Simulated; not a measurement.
# NdN, a composed functional: a self-consistent calculation at fixed positions

Program: an electronic-structure code (development build), plane waves with its own PAW datasets. The cell is a known structure type with other elements put in, at an estimated volume. It was generated, and needn't be a real material.

## Input

Lengths are in Å, energies in eV and positions fractional. Keys for the starting density, mixing and convergence are left out.

```yaml
crystal:
  lattice:
    - [0.0, 2.489043, 2.489043]
    - [2.489043, 0.0, 2.489043]
    - [2.489043, 2.489043, 0.0]
  atoms:
    - { symbol: Nd, position: [0.5, 0.5, 0.5] }
    - { symbol: "N", position: [0.0, 0.0, 0.0] }
kpoints:
  mp_grid: { grid: [6, 6, 6], shift: [0.0, 0.0, 0.0] }
magnetization:
  spin_polarized: false
scf:
  occupations: { method: fermi_dirac }
  lower_state_search: "off"
hamiltonian:
  pseudopotentials: { kind: paw }
  xc:
    exchange: { pbe: { weight: 1.0, kappa: 1.089, mu: 0.1807 } }
    correlation: lyp
basis:
  ecutwfc: 420
```

## Result

- Free energy: -7669.8167 eV per cell, -3834.9084 eV per atom (its zero depends on the PAW datasets)
- Energy extrapolated to zero smearing: -7669.5873 eV per cell
- Valence electrons: 19
- k-points at the start of the run: 16
- Spin: not polarised

Electrons near each atom are the smooth valence density's integral over a sphere (radii in Å: Nd 1.40, N 1.02). The spheres may overlap, only waves up to 11 Å⁻¹ are summed, and the values aren't ionic charges.

| Atom | Electrons |
|---|---|
| Nd 1 | 11.69 |
| N 2 | 4.82 |

Long-wave Fourier components of the smooth valence density, as its integral over the cell times exp(-iG·r), in electrons:

| h k l | d, Å | Re | Im |
|---|---|---|---|
| 0 0 1 | 2.874 | -2.81 | 0.00 |
| 0 1 0 | 2.874 | -2.81 | 0.00 |
| 1 0 0 | 2.874 | -2.81 | 0.00 |
| 1 1 1 | 2.874 | -2.81 | 0.00 |
| 0 1 1 | 2.489 | 7.86 | 0.00 |
| 1 0 1 | 2.489 | 7.86 | 0.00 |
| 1 1 0 | 2.489 | 7.86 | 0.00 |
| 0 1 -1 | 1.760 | 3.62 | 0.00 |
| 1 0 -1 | 1.760 | 3.62 | 0.00 |
| 1 1 2 | 1.760 | 3.62 | 0.00 |
| 1 -1 0 | 1.760 | 3.62 | 0.00 |
| 1 2 1 | 1.760 | 3.62 | 0.00 |
| 2 1 1 | 1.760 | 3.62 | 0.00 |
| 0 0 2 | 1.437 | 1.57 | 0.00 |

This state isn't known to be the ground state.
